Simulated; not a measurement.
# Gd6Ge10, a composed functional: a self-consistent calculation at fixed positions

Program: an electronic-structure code (development build), plane waves with its own PAW datasets. The cell is disordered. It was generated, and needn't be a real material.

## Input

Lengths are in Å, energies in eV and positions fractional. Keys for the starting density, mixing and convergence are left out.

```yaml
crystal:
  lattice:
    - [7.816206, 0.240447, -1.162704]
    - [1.273444, 7.662644, 0.008198]
    - [0.817848, -0.174963, 6.41085]
  atoms:
    - { symbol: Gd, position: [0.682584, 0.07255, 0.250236] }
    - { symbol: Gd, position: [0.966023, 0.268597, 0.984088] }
    - { symbol: Gd, position: [0.281858, 0.473912, 0.291247] }
    - { symbol: Gd, position: [0.893699, 0.716109, 0.992305] }
    - { symbol: Gd, position: [0.170126, 0.923321, 0.280286] }
    - { symbol: Gd, position: [0.703976, 0.494351, 0.348756] }
    - { symbol: Ge, position: [0.034251, 0.331849, 0.544773] }
    - { symbol: Ge, position: [0.34612, 0.164573, 0.027605] }
    - { symbol: Ge, position: [0.052219, 0.684835, 0.580829] }
    - { symbol: Ge, position: [0.237417, 0.771476, 0.863929] }
    - { symbol: Ge, position: [0.247671, 0.44773, 0.833313] }
    - { symbol: Ge, position: [0.211479, 0.063346, 0.697677] }
    - { symbol: Ge, position: [0.524824, 0.631058, 0.732293] }
    - { symbol: Ge, position: [0.523793, 0.983045, 0.776308] }
    - { symbol: Ge, position: [0.511487, 0.787416, 0.091886] }
    - { symbol: Ge, position: [0.743216, 0.806041, 0.574802] }
kpoints:
  mp_grid: { grid: [3, 3, 3], shift: [0.0, 0.5, 0.5] }
magnetization:
  spin_polarized: false
scf:
  occupations: { method: fermi_dirac }
  lower_state_search: "off"
hamiltonian:
  pseudopotentials: { kind: paw }
  xc: { exchange: b88, correlation: pbe }
basis:
  ecutwfc: 420
```

## Result

- Free energy: -99179.5043 eV per cell, -6198.7190 eV per atom (its zero depends on the PAW datasets)
- Energy extrapolated to zero smearing: -99177.0634 eV per cell
- Valence electrons: 248
- k-points at the start of the run: 14
- Spin: not polarised

Electrons near each atom are the smooth valence density's integral over a sphere (radii in Å: Gd 1.40, Ge 1.40). The spheres may overlap, only waves up to 11 Å⁻¹ are summed, and the values aren't ionic charges.

| Atom | Electrons |
|---|---|
| Gd 1 | 15.90 |
| Gd 2 | 15.93 |
| Gd 3 | 15.89 |
| Gd 4 | 15.92 |
| Gd 5 | 15.92 |
| Gd 6 | 15.95 |
| Ge 7 | 12.97 |
| Ge 8 | 13.20 |
| Ge 9 | 13.13 |
| Ge 10 | 13.30 |
| Ge 11 | 13.06 |
| Ge 12 | 13.20 |
| Ge 13 | 12.96 |
| Ge 14 | 13.15 |
| Ge 15 | 13.12 |
| Ge 16 | 13.17 |

Long-wave Fourier components of the smooth valence density, as its integral over the cell times exp(-iG·r), in electrons:

| h k l | d, Å | Re | Im |
|---|---|---|---|
| 1 0 0 | 7.757 | 4.68 | -24.9 |
| 0 1 0 | 7.623 | -0.51 | 25.9 |
| 0 0 1 | 6.464 | 14.9 | 7.63 |
| 1 1 0 | 6.048 | -28.6 | -13.2 |
| 1 0 -1 | 5.018 | -31.6 | -17.6 |
| 1 -1 0 | 4.980 | -0.78 | 12.8 |
| 0 1 -1 | 4.932 | 29.8 | -4.39 |
| 0 1 1 | 4.928 | -1.72 | -3.51 |
| 1 0 1 | 4.915 | 8.86 | -10.5 |
| 1 1 -1 | 4.454 | -16.6 | 18.1 |
| 1 1 1 | 4.379 | 3.27 | -23.6 |
| 1 -1 -1 | 3.970 | 0.42 | 3.81 |
| 1 -1 1 | 3.921 | -16.8 | 7.66 |
| 2 0 0 | 3.879 | -18.8 | -22.1 |

This state isn't known to be the ground state.
